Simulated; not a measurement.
# Ca3Sn3, RPBE: a self-consistent calculation at fixed positions

Program: an electronic-structure code (development build), plane waves with its own PAW datasets. The cell is disordered. It was generated, and needn't be a real material.

## Input

Lengths are in Å, energies in eV and positions fractional. Keys for the starting density, mixing and convergence are left out.

```yaml
crystal:
  lattice:
    - [4.282842, -0.207561, 0.12503]
    - [-1.425769, 6.455958, 0.107115]
    - [0.45331, 0.724808, 6.283284]
  atoms:
    - { symbol: Ca, position: [0.162781, 0.448676, 0.490122] }
    - { symbol: Ca, position: [0.203072, 0.699296, 0.01518] }
    - { symbol: Sn, position: [0.413463, 0.106716, 0.293804] }
    - { symbol: Sn, position: [0.609468, 0.442216, 0.833611] }
    - { symbol: Ca, position: [0.942627, 0.106338, 0.931687] }
    - { symbol: Sn, position: [0.785206, 0.823524, 0.443851] }
kpoints:
  mp_grid: { grid: [5, 3, 3], shift: [0.0, 0.0, 0.0] }
magnetization:
  spin_polarized: false
scf:
  occupations: { method: cold, width: 0.0268 }
  lower_state_search: "off"
hamiltonian:
  pseudopotentials: { kind: paw }
  xc: rpbe
basis:
  ecutwfc: 420
```

## Result

- Free energy: -23562.6972 eV per cell, -3927.1162 eV per atom (its zero depends on the PAW datasets)
- Energy extrapolated to zero smearing: -23562.6973 eV per cell
- Valence electrons: 72
- k-points at the start of the run: 23
- Spin: not polarised

Electrons near each atom are the smooth valence density's integral over a sphere (radii in Å: Ca 1.40, Sn 1.40). The spheres may overlap, only waves up to 11 Å⁻¹ are summed, and the values aren't ionic charges.

| Atom | Electrons |
|---|---|
| Ca 1 | 8.53 |
| Ca 2 | 8.50 |
| Sn 3 | 12.33 |
| Sn 4 | 12.41 |
| Ca 5 | 8.54 |
| Sn 6 | 12.28 |

Long-wave Fourier components of the smooth valence density, as its integral over the cell times exp(-iG·r), in electrons:

| h k l | d, Å | Re | Im |
|---|---|---|---|
| 0 1 0 | 6.316 | -0.54 | -0.97 |
| 0 0 1 | 6.248 | -0.95 | -3.13 |
| 0 1 1 | 4.797 | 0.76 | -20.1 |
| 0 1 -1 | 4.155 | -4.52 | 11.1 |
| 1 0 0 | 4.105 | -2.42 | 1.10 |
| 1 -1 0 | 3.979 | 6.47 | -3.19 |
| 1 0 1 | 3.655 | -8.01 | 0.01 |
| 1 -1 1 | 3.412 | -9.57 | 1.12 |
| 1 -1 -1 | 3.304 | -4.35 | -10.2 |
| 1 0 -1 | 3.244 | 8.42 | -5.36 |
| 0 2 0 | 3.158 | 4.54 | -1.52 |
| 0 0 2 | 3.124 | 10.3 | 21.2 |
| 1 1 0 | 3.076 | -1.24 | 8.88 |
| 0 2 1 | 2.996 | -8.41 | -6.98 |

This state isn't known to be the ground state.
